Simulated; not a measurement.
# Au2Ba2S8B2, r2SCAN: a self-consistent calculation at fixed positions

Program: an electronic-structure code (development build), plane waves with its own PAW datasets. The cell is a known structure type with other elements put in, at an estimated volume, with no exact symmetry. It was generated, and needn't be a real material.

## Input

Lengths are in Å, energies in eV and positions fractional. Keys for the starting density, mixing and convergence are left out.

```yaml
crystal:
  lattice:
    - [-0.00845697, 6.09452062, 0.06823789]
    - [7.54975976, -3.05740756, 0.10759878]
    - [1.39082525, -0.08295886, -7.10578167]
  atoms:
    - { symbol: Au, position: [0.4422, 0.910037, 0.245914] }
    - { symbol: Au, position: [0.559478, 0.10041, 0.763626] }
    - { symbol: Ba, position: [0.819124, 0.634314, 0.703732] }
    - { symbol: Ba, position: [0.187815, 0.373862, 0.312244] }
    - { symbol: S, position: [0.33563, 0.679095, 0.550899] }
    - { symbol: S, position: [0.658452, 0.317998, 0.46348] }
    - { symbol: S, position: [0.982624, 0.930638, 0.32611] }
    - { symbol: S, position: [0.023834, 0.074329, 0.678333] }
    - { symbol: S, position: [0.59947, 0.71261, 0.057812] }
    - { symbol: S, position: [0.886554, 0.270896, 0.939672] }
    - { symbol: S, position: [0.406475, 0.283433, 0.938998] }
    - { symbol: S, position: [0.124372, 0.732753, 0.069893] }
    - { symbol: B, position: [0.884123, 0.791633, 0.154162] }
    - { symbol: B, position: [0.104657, 0.190628, 0.858232] }
kpoints:
  mp_grid: { grid: [3, 3, 3], shift: [0.5, 0.5, 0.5] }
magnetization:
  spin_polarized: false
scf:
  occupations: { method: fermi_dirac, width: 0.1141 }
  lower_state_search: "off"
hamiltonian:
  pseudopotentials: { kind: paw }
  xc: r2scan
total_charge: -2
basis:
  ecutwfc: 500
```

## Result

- Free energy: -45810.5980 eV per cell, -3272.1856 eV per atom (its zero depends on the PAW datasets)
- Energy extrapolated to zero smearing: -45810.4675 eV per cell
- Valence electrons: 114
- k-points at the start of the run: 14
- Spin: not polarised

Electrons near each atom are the smooth valence density's integral over a sphere (radii in Å: Au 1.40, Ba 1.40, S 1.32, B 1.15). The spheres may overlap, only waves up to 11 Å⁻¹ are summed, and the values aren't ionic charges.

| Atom | Electrons |
|---|---|
| Au 1 | 17.75 |
| Au 2 | 17.80 |
| Ba 3 | 7.39 |
| Ba 4 | 7.38 |
| S 5 | 5.31 |
| S 6 | 5.33 |
| S 7 | 5.56 |
| S 8 | 5.65 |
| S 9 | 5.58 |
| S 10 | 5.57 |
| S 11 | 5.53 |
| S 12 | 5.57 |
| B 13 | 3.43 |
| B 14 | 3.50 |

Long-wave Fourier components of the smooth valence density, as its integral over the cell times exp(-iG·r), in electrons:

| h k l | d, Å | Re | Im |
|---|---|---|---|
| 0 1 0 | 7.432 | 20.7 | -0.75 |
| 0 0 1 | 7.129 | 3.96 | 0.41 |
| 0 1 1 | 5.659 | 23.5 | -0.83 |
| 1 0 0 | 5.641 | -17.9 | -0.22 |
| 1 -1 0 | 5.635 | -18.9 | -1.07 |
| 0 1 -1 | 4.750 | -17.4 | 0.37 |
| 1 -1 -1 | 4.620 | -11.2 | -0.92 |
| 1 0 1 | 4.524 | -17.8 | 1.05 |
| 1 0 -1 | 4.330 | 14.6 | 0.80 |
| 1 -1 1 | 4.245 | 10.1 | -0.10 |
| 1 1 0 | 3.847 | -11.3 | 0.72 |
| 1 -2 0 | 3.842 | -16.6 | -1.42 |
| 0 2 0 | 3.716 | -6.89 | -1.16 |
| 1 -2 -1 | 3.614 | -17.6 | -2.12 |

This state isn't known to be the ground state.
